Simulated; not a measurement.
# Ni6Sb6, RPBE: a self-consistent calculation at fixed positions

Program: an electronic-structure code (development build), plane waves with its own PAW datasets. The cell is a slab in vacuum. It was generated, and needn't be a real material.

## Input

Lengths are in Å, energies in eV and positions fractional. Keys for the starting density, mixing and convergence are left out.

```yaml
crystal:
  lattice:
    - [3.948787, 0.0, 0.0]
    - [0.051155, 5.247738, 0.0]
    - [0.0, 0.0, 18.929534]
  atoms:
    - { symbol: Ni, position: [0.737331, 0.015351, 0.087395] }
    - { symbol: Ni, position: [0.215054, 0.028737, 0.265749] }
    - { symbol: Ni, position: [0.71702, 0.047937, 0.449644] }
    - { symbol: Ni, position: [0.731536, 0.511888, 0.088657] }
    - { symbol: Ni, position: [0.204759, 0.539873, 0.271072] }
    - { symbol: Ni, position: [0.73533, 0.561438, 0.445783] }
    - { symbol: Sb, position: [0.226532, 0.26738, 0.146132] }
    - { symbol: Sb, position: [0.739207, 0.291944, 0.324635] }
    - { symbol: Sb, position: [0.215679, 0.30387, 0.507433] }
    - { symbol: Sb, position: [0.256839, 0.754223, 0.031211] }
    - { symbol: Sb, position: [0.745392, 0.776167, 0.209916] }
    - { symbol: Sb, position: [0.259117, 0.79203, 0.390436] }
kpoints:
  mp_grid: { grid: [5, 4, 1], shift: [0.0, 0.0, 0.0] }
magnetization:
  spin_polarized: false
scf:
  occupations: { method: gaussian, width: 0.0109 }
  lower_state_search: "off"
hamiltonian:
  pseudopotentials: { kind: paw }
  xc: rpbe
basis:
  ecutwfc: 420
```

## Result

- Free energy: -74028.1455 eV per cell, -6169.0121 eV per atom (its zero depends on the PAW datasets)
- Energy extrapolated to zero smearing: -74028.1450 eV per cell
- Valence electrons: 198
- k-points at the start of the run: 11
- Spin: not polarised

Electrons near each atom are the smooth valence density's integral over a sphere (radii in Å: Ni 1.38, Sb 1.40). The spheres may overlap, only waves up to 11 Å⁻¹ are summed, and the values aren't ionic charges.

| Atom | Electrons |
|---|---|
| Ni 1 | 17.70 |
| Ni 2 | 17.85 |
| Ni 3 | 17.66 |
| Ni 4 | 17.75 |
| Ni 5 | 17.90 |
| Ni 6 | 17.74 |
| Sb 7 | 13.20 |
| Sb 8 | 13.20 |
| Sb 9 | 13.07 |
| Sb 10 | 13.10 |
| Sb 11 | 13.22 |
| Sb 12 | 13.22 |

Long-wave Fourier components of the smooth valence density, as its integral over the cell times exp(-iG·r), in electrons:

| h k l | d, Å | Re | Im |
|---|---|---|---|
| 0 0 1 | 18.930 | -13.2 | -116 |
| 0 0 2 | 9.465 | 14.7 | -3.79 |
| 0 0 3 | 6.310 | -14.1 | -40.0 |
| 0 1 0 | 5.248 | -2.39 | 2.66 |
| 0 1 1 | 5.057 | 6.31 | 13.1 |
| 0 1 -1 | 5.057 | -0.37 | 13.7 |
| 0 0 4 | 4.732 | 19.0 | -10.3 |
| 0 1 2 | 4.590 | -7.81 | 1.22 |
| 0 1 -2 | 4.590 | 3.86 | 1.31 |
| 0 1 3 | 4.035 | 6.67 | 15.8 |
| 0 1 -3 | 4.035 | -6.38 | 17.6 |
| 1 0 0 | 3.949 | 1.85 | 9.71 |
| 1 0 1 | 3.865 | -0.76 | -3.87 |
| 1 0 -1 | 3.865 | 0.40 | 4.58 |

This state isn't known to be the ground state.
